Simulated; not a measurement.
# RhCu2, a composed functional: a self-consistent calculation at fixed positions

Program: an electronic-structure code (development build), plane waves with its own PAW datasets. The cell is a known structure type with other elements put in, at an estimated volume. It was generated, and needn't be a real material.

## Input

Lengths are in Å, energies in eV and positions fractional. Keys for the starting density, mixing and convergence are left out.

```yaml
crystal:
  lattice:
    - [3.854171, 0.0, 0.0]
    - [0.0, 3.854171, 0.0]
    - [0.0, 0.0, 2.53896]
  atoms:
    - { symbol: Rh, position: [0.0, 0.0, 0.0] }
    - { symbol: Cu, position: [0.0, 0.5, 0.5] }
    - { symbol: Cu, position: [0.5, 0.0, 0.5] }
kpoints:
  mp_grid: { grid: [5, 5, 7], shift: [0.0, 0.0, 0.5] }
magnetization:
  spin_polarized: false
scf:
  occupations: { method: fermi_dirac }
  lower_state_search: "off"
hamiltonian:
  pseudopotentials: { kind: paw }
  xc: { exchange: r2scan, correlation: pbesol }
basis:
  ecutwfc: 500
```

## Result

- Free energy: -19692.8540 eV per cell, -6564.2847 eV per atom (its zero depends on the PAW datasets)
- Energy extrapolated to zero smearing: -19692.8092 eV per cell
- Valence electrons: 55
- k-points at the start of the run: 24
- Spin: not polarised

Electrons near each atom are the smooth valence density's integral over a sphere (radii in Å: Rh 1.40, Cu 1.40). The spheres may overlap, only waves up to 11 Å⁻¹ are summed, and the values aren't ionic charges.

| Atom | Electrons |
|---|---|
| Rh 1 | 17.12 |
| Cu 2 | 19.32 |
| Cu 3 | 19.32 |

Long-wave Fourier components of the smooth valence density, as its integral over the cell times exp(-iG·r), in electrons:

| h k l | d, Å | Re | Im |
|---|---|---|---|
| 0 1 0 | 3.854 | 12.7 | 0.00 |
| 1 0 0 | 3.854 | 12.7 | 0.00 |
| 1 1 0 | 2.725 | -18.0 | 0.00 |
| 1 -1 0 | 2.725 | -18.0 | 0.00 |
| 0 0 1 | 2.539 | -17.6 | 0.00 |
| 0 1 1 | 2.120 | 7.28 | 0.00 |
| 0 1 -1 | 2.120 | 7.28 | 0.00 |
| 1 0 1 | 2.120 | 7.28 | 0.00 |
| 1 0 -1 | 2.120 | 7.28 | 0.00 |
| 0 2 0 | 1.927 | 28.4 | 0.00 |
| 2 0 0 | 1.927 | 28.4 | 0.00 |
| 1 1 1 | 1.858 | 27.4 | 0.00 |
| 1 1 -1 | 1.858 | 27.4 | 0.00 |
| 1 -1 1 | 1.858 | 27.4 | 0.00 |

This state isn't known to be the ground state.
